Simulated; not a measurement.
# Ba2Bi2O5S, a composed functional: a self-consistent calculation at fixed positions

Program: an electronic-structure code (development build), plane waves with its own PAW datasets. The cell is a crystal's, with a point defect. It was generated, and needn't be a real material.

## Input

Lengths are in Å, energies in eV and positions fractional. Keys for the starting density, mixing and convergence are left out.

```yaml
crystal:
  lattice:
    - [3.065323, 1.776747, 4.995241]
    - [-3.083315, 1.785438, 5.003238]
    - [-0.001469, -3.566692, 5.000843]
  atoms:
    - { symbol: Ba, position: [0.292447, 0.218158, 0.242182] }
    - { symbol: Ba, position: [0.727432, 0.7423, 0.74175] }
    - { symbol: Bi, position: [0.999401, 0.994417, 0.98316] }
    - { symbol: Bi, position: [0.509309, 0.516907, 0.506077] }
    - { symbol: O, position: [0.825297, 0.67073, 0.301256] }
    - { symbol: O, position: [0.267822, 0.775742, 0.721398] }
    - { symbol: O, position: [0.720522, 0.271631, 0.78404] }
    - { symbol: O, position: [0.209472, 0.250788, 0.7736] }
    - { symbol: S, position: [0.71815, 0.211447, 0.295101] }
    - { symbol: O, position: [0.343598, 0.751308, 0.1686] }
kpoints:
  mp_grid: { grid: [4, 4, 4], shift: [0.0, 0.5, 0.0] }
magnetization:
  spin_polarized: false
scf:
  occupations: { method: fermi_dirac }
  lower_state_search: "off"
hamiltonian:
  pseudopotentials: { kind: paw }
  xc: { exchange: r2scan, correlation: pbesol }
basis:
  ecutwfc: 500
```

## Result

- Free energy: -40561.4515 eV per cell, -4056.1451 eV per atom (its zero depends on the PAW datasets)
- Energy extrapolated to zero smearing: -40561.4312 eV per cell
- Valence electrons: 86
- k-points at the start of the run: 32
- Spin: not polarised

Electrons near each atom are the smooth valence density's integral over a sphere (radii in Å: Ba 1.40, Bi 1.40, O 0.95, S 1.32). The spheres may overlap, only waves up to 11 Å⁻¹ are summed, and the values aren't ionic charges.

| Atom | Electrons |
|---|---|
| Ba 1 | 7.40 |
| Ba 2 | 7.44 |
| Bi 3 | 13.12 |
| Bi 4 | 13.10 |
| O 5 | 5.72 |
| O 6 | 5.77 |
| O 7 | 5.77 |
| O 8 | 5.70 |
| S 9 | 5.91 |
| O 10 | 5.68 |

Long-wave Fourier components of the smooth valence density, as its integral over the cell times exp(-iG·r), in electrons:

| h k l | d, Å | Re | Im |
|---|---|---|---|
| 0 0 1 | 5.038 | 0.62 | 3.45 |
| 0 1 0 | 5.031 | -0.40 | 2.08 |
| 1 0 0 | 5.013 | -4.32 | 0.26 |
| 1 1 1 | 5.000 | 5.69 | 4.62 |
| 1 1 0 | 4.353 | 17.7 | -5.90 |
| 0 1 1 | 4.347 | 20.5 | -1.08 |
| 1 0 1 | 4.344 | 17.6 | -2.45 |
| 0 1 -1 | 3.088 | 13.6 | -2.78 |
| 1 0 -1 | 3.080 | 13.5 | -5.19 |
| 1 -1 0 | 3.074 | 14.1 | -2.82 |
| 1 1 2 | 3.071 | 14.9 | -1.93 |
| 1 2 1 | 3.071 | 15.2 | -2.42 |
| 2 1 1 | 3.062 | 13.5 | 4.01 |
| 1 1 -1 | 2.632 | 0.78 | -3.95 |

This state isn't known to be the ground state.
